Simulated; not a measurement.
# Lu2Pd2O4H4, LDA: a self-consistent calculation at fixed positions

Program: an electronic-structure code (development build), plane waves with its own PAW datasets. The cell is a known structure type with other elements put in, at an estimated volume. It was generated, and needn't be a real material.

## Input

Lengths are in Å, energies in eV and positions fractional. Keys for the starting density, mixing and convergence are left out.

```yaml
crystal:
  lattice:
    - [5.783784, 0.0, 0.0]
    - [0.0, 3.285979, 0.0]
    - [-1.577238, 0.0, 5.921039]
  atoms:
    - { symbol: Lu, position: [0.27931, 0.25, 0.10637] }
    - { symbol: Lu, position: [0.72069, 0.75, 0.89363] }
    - { symbol: Pd, position: [0.2271, 0.75, 0.4222] }
    - { symbol: Pd, position: [0.7729, 0.25, 0.5778] }
    - { symbol: O, position: [0.1052, 0.75, 0.906] }
    - { symbol: O, position: [0.8948, 0.25, 0.094] }
    - { symbol: H, position: [0.131, 0.75, 0.7645] }
    - { symbol: H, position: [0.869, 0.25, 0.2355] }
    - { symbol: O, position: [0.5412, 0.75, 0.1582] }
    - { symbol: O, position: [0.4588, 0.25, 0.8418] }
    - { symbol: H, position: [0.6442, 0.75, 0.2996] }
    - { symbol: H, position: [0.3558, 0.25, 0.7004] }
kpoints:
  mp_grid: { grid: [3, 6, 3], shift: [0.0, 0.0, 0.5] }
magnetization:
  spin_polarized: false
scf:
  occupations: { method: fermi_dirac }
  lower_state_search: "off"
hamiltonian:
  pseudopotentials: { kind: paw }
  xc: lda
basis:
  ecutwfc: 420
```

## Result

- Free energy: -44964.4921 eV per cell, -3747.0410 eV per atom (its zero depends on the PAW datasets)
- Energy extrapolated to zero smearing: -44964.4744 eV per cell
- Valence electrons: 114
- k-points at the start of the run: 20
- Spin: not polarised

Electrons near each atom are the smooth valence density's integral over a sphere (radii in Å: Lu 1.40, Pd 1.40, O 0.95, H 0.66). The spheres may overlap, only waves up to 11 Å⁻¹ are summed, and the values aren't ionic charges.

| Atom | Electrons |
|---|---|
| Lu 1 | 23.57 |
| Lu 2 | 23.57 |
| Pd 3 | 17.29 |
| Pd 4 | 17.29 |
| O 5 | 6.02 |
| O 6 | 6.02 |
| H 7 | 1.20 |
| H 8 | 1.20 |
| O 9 | 6.01 |
| O 10 | 6.01 |
| H 11 | 1.21 |
| H 12 | 1.21 |

Long-wave Fourier components of the smooth valence density, as its integral over the cell times exp(-iG·r), in electrons:

| h k l | d, Å | Re | Im |
|---|---|---|---|
| 0 0 1 | 5.921 | 21.7 | 0.00 |
| 1 0 0 | 5.589 | -5.40 | 0.00 |
| 1 0 -1 | 4.715 | 23.3 | 0.00 |
| 1 0 1 | 3.625 | -35.5 | 0.00 |
| 0 0 2 | 2.961 | 18.8 | 0.00 |
| 1 0 -2 | 2.949 | 13.2 | 0.00 |
| 0 1 1 | 2.873 | -7.82 | 0.00 |
| 0 1 -1 | 2.873 | 7.82 | 0.00 |
| 1 1 0 | 2.833 | -7.68 | 0.00 |
| 1 -1 0 | 2.833 | 7.68 | 0.00 |
| 2 0 -1 | 2.823 | -5.23 | 0.00 |
| 2 0 0 | 2.794 | -42.7 | 0.00 |
| 1 1 -1 | 2.696 | -33.5 | 0.00 |
| 1 -1 -1 | 2.696 | 33.5 | 0.00 |

This state isn't known to be the ground state.
